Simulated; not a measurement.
# Ba2Zn2F8, r2SCAN: a self-consistent calculation at fixed positions

Program: an electronic-structure code (development build), plane waves with its own PAW datasets. The cell is disordered. It was generated, and needn't be a real material.

## Input

Lengths are in Å, energies in eV and positions fractional. Keys for the starting density, mixing and convergence are left out.

```yaml
crystal:
  lattice:
    - [6.438618, 1.272165, 1.35067]
    - [0.976387, 5.956882, 0.263413]
    - [0.015432, 0.457447, 4.956596]
  atoms:
    - { symbol: Ba, position: [0.381506, 0.533564, 0.207811] }
    - { symbol: Ba, position: [0.92775, 0.284672, 0.577042] }
    - { symbol: Zn, position: [0.492531, 0.818844, 0.62822] }
    - { symbol: Zn, position: [0.816634, 0.795987, 0.216743] }
    - { symbol: F, position: [0.618079, 0.117762, 0.934582] }
    - { symbol: F, position: [0.18214, 0.66587, 0.745527] }
    - { symbol: F, position: [0.423729, 0.274564, 0.724716] }
    - { symbol: F, position: [0.076761, 0.905594, 0.954751] }
    - { symbol: F, position: [0.959789, 0.733729, 0.584351] }
    - { symbol: F, position: [0.783519, 0.169869, 0.144645] }
    - { symbol: F, position: [0.3522, 0.073631, 0.18762] }
    - { symbol: F, position: [0.029582, 0.507073, 0.961183] }
kpoints:
  mp_grid: { grid: [3, 3, 4], shift: [0.5, 0.0, 0.0] }
magnetization:
  spin_polarized: false
scf:
  occupations: { method: fermi_dirac }
  lower_state_search: "off"
hamiltonian:
  pseudopotentials: { kind: paw }
  xc: r2scan
basis:
  ecutwfc: 500
```

## Result

- Free energy: -25054.6707 eV per cell, -2087.8892 eV per atom (its zero depends on the PAW datasets)
- Energy extrapolated to zero smearing: -25054.5672 eV per cell
- Valence electrons: 100
- k-points at the start of the run: 19
- Spin: not polarised

Electrons near each atom are the smooth valence density's integral over a sphere (radii in Å: Ba 1.40, Zn 1.40, F 0.96). The spheres may overlap, only waves up to 11 Å⁻¹ are summed, and the values aren't ionic charges.

| Atom | Electrons |
|---|---|
| Ba 1 | 7.31 |
| Ba 2 | 7.28 |
| Zn 3 | 10.85 |
| Zn 4 | 10.99 |
| F 5 | 6.63 |
| F 6 | 6.69 |
| F 7 | 6.61 |
| F 8 | 6.69 |
| F 9 | 6.70 |
| F 10 | 6.71 |
| F 11 | 6.66 |
| F 12 | 6.70 |

Long-wave Fourier components of the smooth valence density, as its integral over the cell times exp(-iG·r), in electrons:

| h k l | d, Å | Re | Im |
|---|---|---|---|
| 1 0 0 | 6.162 | 3.05 | 1.35 |
| 0 1 0 | 5.646 | 7.02 | 10.8 |
| 1 1 0 | 5.091 | -5.33 | 19.2 |
| 0 0 1 | 4.845 | 9.13 | 5.07 |
| 1 0 1 | 4.212 | 15.8 | -0.96 |
| 1 1 1 | 3.951 | 3.49 | 15.8 |
| 0 1 1 | 3.796 | 2.57 | -14.4 |
| 1 -1 0 | 3.608 | -11.2 | -2.15 |
| 0 1 -1 | 3.569 | 7.91 | -3.00 |
| 1 0 -1 | 3.503 | -6.53 | 1.80 |
| 1 1 -1 | 3.190 | 5.47 | 9.50 |
| 2 1 0 | 3.187 | -0.10 | 4.36 |
| 2 0 0 | 3.081 | 11.8 | 12.3 |
| 2 1 1 | 2.996 | -4.24 | 11.0 |

This state isn't known to be the ground state.
